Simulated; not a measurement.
# Pt8Na4, a composed functional: a self-consistent calculation at fixed positions

Program: an electronic-structure code (development build), plane waves with its own PAW datasets. The cell is a known structure type with other elements put in, at an estimated volume, with no exact symmetry. It was generated, and needn't be a real material.

## Input

Lengths are in Å, energies in eV and positions fractional. Keys for the starting density, mixing and convergence are left out.

```yaml
crystal:
  lattice:
    - [-3.80657913, 7.47040252, 3.80883736]
    - [3.77344556, -0.00769878, 3.79110234]
    - [3.75737351, 3.70641181, 0.00837328]
  atoms:
    - { symbol: Pt, position: [0.252554, 0.741688, 0.492416] }
    - { symbol: Pt, position: [0.738688, 0.257325, 0.5017] }
    - { symbol: Pt, position: [0.998104, 0.501143, 0.500903] }
    - { symbol: Pt, position: [0.495745, 0.984202, 0.494536] }
    - { symbol: Pt, position: [0.24847, 0.750058, 0.001095] }
    - { symbol: Pt, position: [0.752192, 0.248273, 0.003693] }
    - { symbol: Pt, position: [0.247984, 0.239828, 0.491724] }
    - { symbol: Pt, position: [0.750363, 0.742878, 0.498973] }
    - { symbol: Na, position: [0.06368, 0.199285, 0.124416] }
    - { symbol: Na, position: [0.561548, 0.687553, 0.129957] }
    - { symbol: Na, position: [0.429658, 0.324454, 0.872954] }
    - { symbol: Na, position: [0.935096, 0.820295, 0.87288] }
kpoints:
  mp_grid: { grid: [2, 4, 4], shift: [0.5, 0.5, 0.5] }
magnetization:
  spin_polarized: false
scf:
  occupations: { method: fermi_dirac }
  lower_state_search: "off"
hamiltonian:
  pseudopotentials: { kind: paw }
  xc:
    exchange: { pbe: { weight: 1.0, kappa: 0.968, mu: 0.1501 } }
    correlation: pbe
basis:
  ecutwfc: 420
```

## Result

- Free energy: -105231.9837 eV per cell, -8769.3320 eV per atom (its zero depends on the PAW datasets)
- Energy extrapolated to zero smearing: -105231.9168 eV per cell
- Valence electrons: 180
- k-points at the start of the run: 16
- Spin: not polarised

Electrons near each atom are the smooth valence density's integral over a sphere (radii in Å: Pt 1.40, Na 1.40). The spheres may overlap, only waves up to 11 Å⁻¹ are summed, and the values aren't ionic charges.

| Atom | Electrons |
|---|---|
| Pt 1 | 17.10 |
| Pt 2 | 17.05 |
| Pt 3 | 17.05 |
| Pt 4 | 17.07 |
| Pt 5 | 17.08 |
| Pt 6 | 17.07 |
| Pt 7 | 17.06 |
| Pt 8 | 17.08 |
| Na 9 | 8.39 |
| Na 10 | 8.39 |
| Na 11 | 8.40 |
| Na 12 | 8.38 |

Long-wave Fourier components of the smooth valence density, as its integral over the cell times exp(-iG·r), in electrons:

| h k l | d, Å | Re | Im |
|---|---|---|---|
| 1 0 0 | 8.728 | -0.74 | -0.66 |
| 0 1 0 | 4.561 | -1.76 | 1.42 |
| 0 1 1 | 4.538 | 0.91 | -2.04 |
| 1 0 1 | 4.486 | 0.48 | 0.73 |
| 2 0 0 | 4.364 | -35.1 | 0.02 |
| 1 -1 0 | 4.350 | -33.7 | 0.35 |
| 1 1 1 | 4.338 | 33.8 | 3.75 |
| 0 0 1 | 4.325 | -34.6 | -2.16 |
| 1 1 0 | 3.791 | 0.01 | -2.34 |
| 1 -1 -1 | 3.774 | 0.25 | 0.96 |
| 2 0 1 | 3.723 | -1.42 | 1.98 |
| 1 0 -1 | 3.461 | 2.27 | -0.84 |
| 2 -1 0 | 3.453 | 2.41 | -1.11 |
| 2 1 1 | 3.451 | 2.16 | -1.32 |

This state isn't known to be the ground state.
